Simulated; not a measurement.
# V4O10, a composed functional: a self-consistent calculation at fixed positions

Program: an electronic-structure code (development build), plane waves with its own PAW datasets. The cell is strained, with displaced atoms. It was generated, and needn't be a real material.

## Input

Lengths are in Å, energies in eV and positions fractional. Keys for the starting density, mixing and convergence are left out.

```yaml
crystal:
  lattice:
    - [11.64071613, 0.00908469, -0.0245457]
    - [0.00345049, 4.43965909, -0.00081589]
    - [-0.00759011, -0.00066425, 3.57945621]
  atoms:
    - { symbol: V, position: [0.14462271, 0.10584828, 0.98865956] }
    - { symbol: V, position: [0.34623533, 0.93543946, 0.4854094] }
    - { symbol: V, position: [0.85269697, 0.07931475, 0.03303006] }
    - { symbol: V, position: [0.65323696, 0.88164068, 0.48236207] }
    - { symbol: O, position: [0.00018401, 0.07613063, 0.90438475] }
    - { symbol: O, position: [0.50383706, 0.91233034, 0.40607237] }
    - { symbol: O, position: [0.14999386, 0.44381372, 0.92349463] }
    - { symbol: O, position: [0.34737527, 0.53838294, 0.42743342] }
    - { symbol: O, position: [0.85201222, 0.4530486, 0.93045693] }
    - { symbol: O, position: [0.64340926, 0.54931947, 0.38995503] }
    - { symbol: O, position: [0.21464608, 0.02291437, 0.4741856] }
    - { symbol: O, position: [0.30628049, 0.00065698, 0.96980131] }
    - { symbol: O, position: [0.79737411, 0.02624632, 0.45448256] }
    - { symbol: O, position: [0.70151348, 0.96765773, 0.96557186] }
kpoints:
  mp_grid: { grid: [2, 4, 5], shift: [0.5, 0.0, 0.5] }
magnetization:
  spin_polarized: false
scf:
  occupations: { method: fermi_dirac }
  lower_state_search: "off"
hamiltonian:
  pseudopotentials: { kind: paw }
  xc: { exchange: r2scan, correlation: pbe }
basis:
  ecutwfc: 500
```

## Result

- Free energy: -17354.7406 eV per cell, -1239.6243 eV per atom (its zero depends on the PAW datasets)
- Energy extrapolated to zero smearing: -17354.7373 eV per cell
- Valence electrons: 112
- k-points at the start of the run: 20
- Spin: not polarised

Electrons near each atom are the smooth valence density's integral over a sphere (radii in Å: V 1.40, O 0.95). The spheres may overlap, only waves up to 11 Å⁻¹ are summed, and the values aren't ionic charges.

| Atom | Electrons |
|---|---|
| V 1 | 14.60 |
| V 2 | 14.61 |
| V 3 | 14.41 |
| V 4 | 14.98 |
| O 5 | 5.86 |
| O 6 | 5.76 |
| O 7 | 5.83 |
| O 8 | 5.56 |
| O 9 | 5.61 |
| O 10 | 5.85 |
| O 11 | 6.02 |
| O 12 | 5.86 |
| O 13 | 5.96 |
| O 14 | 5.86 |

Long-wave Fourier components of the smooth valence density, as its integral over the cell times exp(-iG·r), in electrons:

| h k l | d, Å | Re | Im |
|---|---|---|---|
| 1 0 0 | 11.641 | 0.00 | -0.03 |
| 2 0 0 | 5.820 | -27.3 | 0.78 |
| 0 1 0 | 4.440 | 43.0 | -0.98 |
| 1 1 0 | 4.150 | -4.40 | -22.5 |
| 1 -1 0 | 4.146 | 4.98 | 21.5 |
| 3 0 0 | 3.880 | 2.18 | 1.22 |
| 0 0 1 | 3.579 | 0.61 | -4.13 |
| 2 1 0 | 3.533 | -9.11 | 3.03 |
| 2 -1 0 | 3.527 | -13.3 | 2.72 |
| 1 0 -1 | 3.425 | 29.6 | -9.47 |
| 1 0 1 | 3.417 | 36.4 | 11.1 |
| 2 0 -1 | 3.055 | 0.34 | -1.94 |
| 2 0 1 | 3.043 | 3.47 | 0.94 |
| 3 1 0 | 2.924 | 0.70 | 18.1 |

This state isn't known to be the ground state.
